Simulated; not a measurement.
# NH3, PBE: a self-consistent calculation at fixed positions

Program: an electronic-structure code (development build), plane waves with its own PAW datasets. The system is an isolated atom, molecule or cluster in a periodic box.

## Input

Lengths are in Å, energies in eV and positions fractional. Keys for the starting density, mixing and convergence are left out.

```yaml
crystal:
  lattice:
    - [8.713841, 0.0, 0.0]
    - [0.0, 8.936344, 0.0]
    - [0.0, 0.0, 8.4194]
  atoms:
    - { symbol: "N", position: [0.516305162, 0.488199874, 0.451513873] }
    - { symbol: H, position: [0.443834911, 0.583852563, 0.487783921] }
    - { symbol: H, position: [0.426773516, 0.416147437, 0.441698525] }
    - { symbol: H, position: [0.573226484, 0.460389132, 0.558301475] }
kpoints:
  mp_grid: { grid: [1, 1, 1], shift: [0.0, 0.0, 0.0] }
magnetization:
  spin_polarized: false
scf:
  occupations: { method: fixed }
  lower_state_search: "off"
hamiltonian:
  pseudopotentials: { kind: paw }
  xc: pbe
basis:
  ecutwfc: 420
```

## Result

- Free energy: -432.4400 eV per cell, -108.1100 eV per atom (its zero depends on the PAW datasets)
- Valence electrons: 8
- k-points at the start of the run: 1
- Spin: not polarised

Electrons near each atom are the smooth valence density's integral over a sphere (radii in Å: N 1.02, H 0.66). The spheres may overlap, only waves up to 11 Å⁻¹ are summed, and the values aren't ionic charges.

| Atom | Electrons |
|---|---|
| N 1 | 5.30 |
| H 2 | 0.82 |
| H 3 | 0.97 |
| H 4 | 0.90 |

Long-wave Fourier components of the smooth valence density, as its integral over the cell times exp(-iG·r), in electrons:

| h k l | d, Å | Re | Im |
|---|---|---|---|
| 0 1 0 | 8.936 | -7.36 | -0.56 |
| 1 0 0 | 8.714 | -7.34 | 0.29 |
| 0 0 1 | 8.419 | -7.15 | -1.66 |
| 1 1 0 | 6.239 | 6.83 | 0.17 |
| 1 -1 0 | 6.239 | 6.69 | -0.84 |
| 0 1 1 | 6.128 | 6.45 | 2.02 |
| 0 1 -1 | 6.128 | 6.72 | -1.05 |
| 1 0 1 | 6.055 | 6.55 | 1.31 |
| 1 0 -1 | 6.055 | 6.59 | -1.79 |
| 1 1 1 | 5.013 | -6.00 | -1.54 |
| 1 1 -1 | 5.013 | -6.26 | 1.23 |
| 1 -1 1 | 5.013 | -6.10 | -0.78 |
| 1 -1 -1 | 5.013 | -5.88 | 2.20 |
| 0 2 0 | 4.468 | 5.75 | 0.96 |

This state isn't known to be the ground state.
